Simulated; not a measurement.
# GeCu2Se4Cd, r2SCAN: a self-consistent calculation at fixed positions

Program: an electronic-structure code (development build), plane waves with its own PAW datasets. The cell is strained, with displaced atoms. It was generated, and needn't be a real material.

## Input

Lengths are in Å, energies in eV and positions fractional. Keys for the starting density, mixing and convergence are left out.

```yaml
crystal:
  lattice:
    - [-0.035819, 5.560284, 0.079381]
    - [5.638081, -0.035819, 0.03205]
    - [2.770316, 2.685911, -5.226713]
  atoms:
    - { symbol: Ge, position: [0.50955, 0.49627, 0.999479] }
    - { symbol: Cu, position: [0.256183, 0.765774, 0.502811] }
    - { symbol: Cu, position: [0.76879, 0.266534, 0.478729] }
    - { symbol: Se, position: [0.40764, 0.373013, 0.762887] }
    - { symbol: Se, position: [0.60289, 0.116985, 0.277739] }
    - { symbol: Se, position: [0.840994, 0.856016, 0.724292] }
    - { symbol: Se, position: [0.14324, 0.59195, 0.268292] }
    - { symbol: Cd, position: [0.975434, 0.993009, 0.015401] }
kpoints:
  mp_grid: { grid: [4, 4, 4], shift: [0.5, 0.5, 0.0] }
magnetization:
  spin_polarized: false
scf:
  occupations: { method: fermi_dirac, width: 0.0575 }
  lower_state_search: "off"
hamiltonian:
  pseudopotentials: { kind: paw }
  xc: r2scan
basis:
  ecutwfc: 500
```

## Result

- Free energy: -47748.2970 eV per cell, -5968.5371 eV per atom (its zero depends on the PAW datasets)
- Energy extrapolated to zero smearing: -47748.2970 eV per cell
- Valence electrons: 136
- k-points at the start of the run: 32
- Spin: not polarised

Electrons near each atom are the smooth valence density's integral over a sphere (radii in Å: Ge 1.40, Cu 1.40, Se 1.40, Cd 1.40). The spheres may overlap, only waves up to 11 Å⁻¹ are summed, and the values aren't ionic charges.

| Atom | Electrons |
|---|---|
| Ge 1 | 13.47 |
| Cu 2 | 18.75 |
| Cu 3 | 18.92 |
| Se 4 | 15.35 |
| Se 5 | 15.42 |
| Se 6 | 15.33 |
| Se 7 | 15.31 |
| Cd 8 | 18.86 |

Long-wave Fourier components of the smooth valence density, as its integral over the cell times exp(-iG·r), in electrons:

| h k l | d, Å | Re | Im |
|---|---|---|---|
| 0 0 1 | 5.280 | -10.3 | -3.54 |
| 0 1 0 | 4.998 | 2.61 | -0.26 |
| 1 0 0 | 4.978 | -0.17 | 4.71 |
| 0 1 1 | 4.949 | -2.44 | -2.69 |
| 1 0 1 | 4.861 | -1.27 | -2.83 |
| 1 -1 0 | 3.984 | -5.61 | 1.42 |
| 1 1 1 | 3.932 | -3.74 | 2.49 |
| 1 -1 -1 | 3.199 | 51.7 | -43.7 |
| 1 1 0 | 3.198 | 48.4 | 41.3 |
| 1 -1 1 | 3.162 | 59.7 | 45.0 |
| 1 1 2 | 3.111 | 52.6 | -43.5 |
| 1 0 -1 | 3.014 | 4.38 | 3.76 |
| 0 1 -1 | 3.002 | 5.99 | -0.24 |
| 0 1 2 | 2.970 | 15.5 | -4.25 |

This state isn't known to be the ground state.
